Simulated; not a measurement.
# Rh5As4Yb, PBEsol: a self-consistent calculation at fixed positions

Program: an electronic-structure code (development build), plane waves with its own PAW datasets. The cell is a crystal's, with a point defect. It was generated, and needn't be a real material.

## Input

Lengths are in Å, energies in eV and positions fractional. Keys for the starting density, mixing and convergence are left out.

```yaml
crystal:
  lattice:
    - [7.301281, 0.0362, -0.095027]
    - [-3.619291, 6.36578, 0.07592]
    - [-0.049505, 0.017088, 3.757286]
  symmetry: { detect: false, time_reversal: true }
  atoms:
    - { symbol: Rh, position: [0.197709, 0.803961, 0.501312], spin: 1.0 }
    - { symbol: Rh, position: [0.184646, 0.383042, 0.478433], spin: 1.0 }
    - { symbol: As, position: [0.806105, 0.189665, 0.51461] }
    - { symbol: As, position: [0.38076, 0.184621, 0.521237] }
    - { symbol: As, position: [0.813864, 0.623937, 0.464275] }
    - { symbol: As, position: [0.336721, 0.670974, 0.009304] }
    - { symbol: Yb, position: [0.002405, 0.997911, 0.994357], spin: 1.0 }
    - { symbol: Rh, position: [0.541726, 0.479721, 0.009512], spin: 1.0 }
    - { symbol: Rh, position: [0.91453, 0.457434, 0.001858], spin: 1.0 }
    - { symbol: Rh, position: [0.529385, 0.063344, 0.002697], spin: 1.0 }
kpoints:
  mp_grid: { grid: [3, 3, 5], shift: [0.5, 0.0, 0.5] }
magnetization:
  spin_polarized: true
scf:
  occupations: { method: fermi_dirac }
  lower_state_search: standard
hamiltonian:
  pseudopotentials: { kind: paw }
  xc: pbesol
basis:
  ecutwfc: 420
```

## Result

- Free energy: -64628.2751 eV per cell, -6462.8275 eV per atom (its zero depends on the PAW datasets)
- Energy extrapolated to zero smearing: -64628.1421 eV per cell
- Valence electrons: 169
- k-points at the start of the run: 23
- Spin: collinear, with every site's spin moment under 0.01 μB

Electrons near each atom are the smooth valence density's integral over a sphere (radii in Å: Rh 1.40, As 1.40, Yb 1.40). The spheres may overlap, only waves up to 11 Å⁻¹ are summed, and the values aren't ionic charges.

| Atom | Electrons |
|---|---|
| Rh 1 | 16.41 |
| Rh 2 | 16.34 |
| As 3 | 14.30 |
| As 4 | 14.38 |
| As 5 | 14.34 |
| As 6 | 14.27 |
| Yb 7 | 22.05 |
| Rh 8 | 16.29 |
| Rh 9 | 16.36 |
| Rh 10 | 16.35 |

Long-wave Fourier components of the smooth valence density, as its integral over the cell times exp(-iG·r), in electrons:

| h k l | d, Å | Re | Im |
|---|---|---|---|
| 0 1 0 | 6.383 | -5.99 | -11.0 |
| 1 0 0 | 6.364 | 9.07 | -9.80 |
| 1 -1 0 | 6.309 | -8.30 | -13.2 |
| 0 0 1 | 3.756 | 8.61 | -2.71 |
| 1 1 0 | 3.693 | 14.5 | 1.00 |
| 1 -2 0 | 3.660 | -9.51 | -2.07 |
| 2 -1 0 | 3.650 | 16.7 | 5.35 |
| 1 -1 -1 | 3.267 | 5.89 | 8.60 |
| 1 0 -1 | 3.261 | -9.58 | 11.2 |
| 0 1 1 | 3.250 | 7.20 | 14.8 |
| 0 1 -1 | 3.224 | 1.11 | 4.13 |
| 1 0 1 | 3.209 | -8.13 | 9.91 |
| 0 2 0 | 3.192 | 17.5 | -14.6 |
| 1 -1 1 | 3.190 | 6.26 | 6.33 |

This state isn't known to be the ground state.
